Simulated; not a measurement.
# HgNa, r2SCAN with spin-orbit coupling: a self-consistent calculation at fixed positions

Program: an electronic-structure code (development build), plane waves with its own PAW datasets. The cell is a known structure type with other elements put in, at an estimated volume. It was generated, and needn't be a real material.

## Input

Lengths are in Å, energies in eV and positions fractional. Keys for the starting density, mixing and convergence are left out.

```yaml
crystal:
  lattice:
    - [0.0, 3.022128, 3.022128]
    - [3.022128, 0.0, 3.022128]
    - [3.022128, 3.022128, 0.0]
  atoms:
    - { symbol: Hg, position: [0.25, 0.25, 0.25] }
    - { symbol: Na, position: [0.0, 0.0, 0.0] }
kpoints:
  mp_grid: { grid: [5, 5, 5], shift: [0.0, 0.0, 0.0] }
magnetization:
  noncollinear: true
  spin_orbit: true
scf:
  occupations: { method: fermi_dirac }
hamiltonian:
  pseudopotentials: { kind: paw_fr }
  xc: r2scan
basis:
  ecutwfc: 500
```

## Result

- Free energy: -15290.7726 eV per cell, -7645.3863 eV per atom (its zero depends on the PAW datasets)
- Energy extrapolated to zero smearing: -15290.7509 eV per cell
- Valence electrons: 29
- k-points at the start of the run: 10
- Spin: spinor wavefunctions, with every site's spin moment under 0.01 μB

Electrons near each atom are the smooth valence density's integral over a sphere (radii in Å: Hg 1.40, Na 1.40). The spheres may overlap, only waves up to 11 Å⁻¹ are summed, and the values aren't ionic charges.

| Atom | Electrons |
|---|---|
| Hg 1 | 18.65 |
| Na 2 | 8.58 |

Long-wave Fourier components of the smooth valence density, as the integral over the cell of the density times exp(-iG·r), in electrons:

| h k l | d, Å | Re | Im |
|---|---|---|---|
| 0 0 1 | 3.490 | 6.99 | -14.0 |
| 0 1 0 | 3.490 | 6.99 | -14.0 |
| 1 0 0 | 3.490 | 6.99 | -14.0 |
| 1 1 1 | 3.490 | 6.99 | 14.0 |
| 0 1 1 | 3.022 | -5.92 | 0.00 |
| 1 0 1 | 3.022 | -5.92 | 0.00 |
| 1 1 0 | 3.022 | -5.92 | 0.00 |
| 0 1 -1 | 2.137 | 14.2 | 0.00 |
| 1 0 -1 | 2.137 | 14.2 | 0.00 |
| 1 1 2 | 2.137 | 14.2 | 0.00 |
| 1 -1 0 | 2.137 | 14.2 | 0.00 |
| 1 2 1 | 2.137 | 14.2 | 0.00 |
| 2 1 1 | 2.137 | 14.2 | 0.00 |
| 0 1 2 | 1.822 | 4.93 | 6.60 |

This state isn't known to be the ground state.
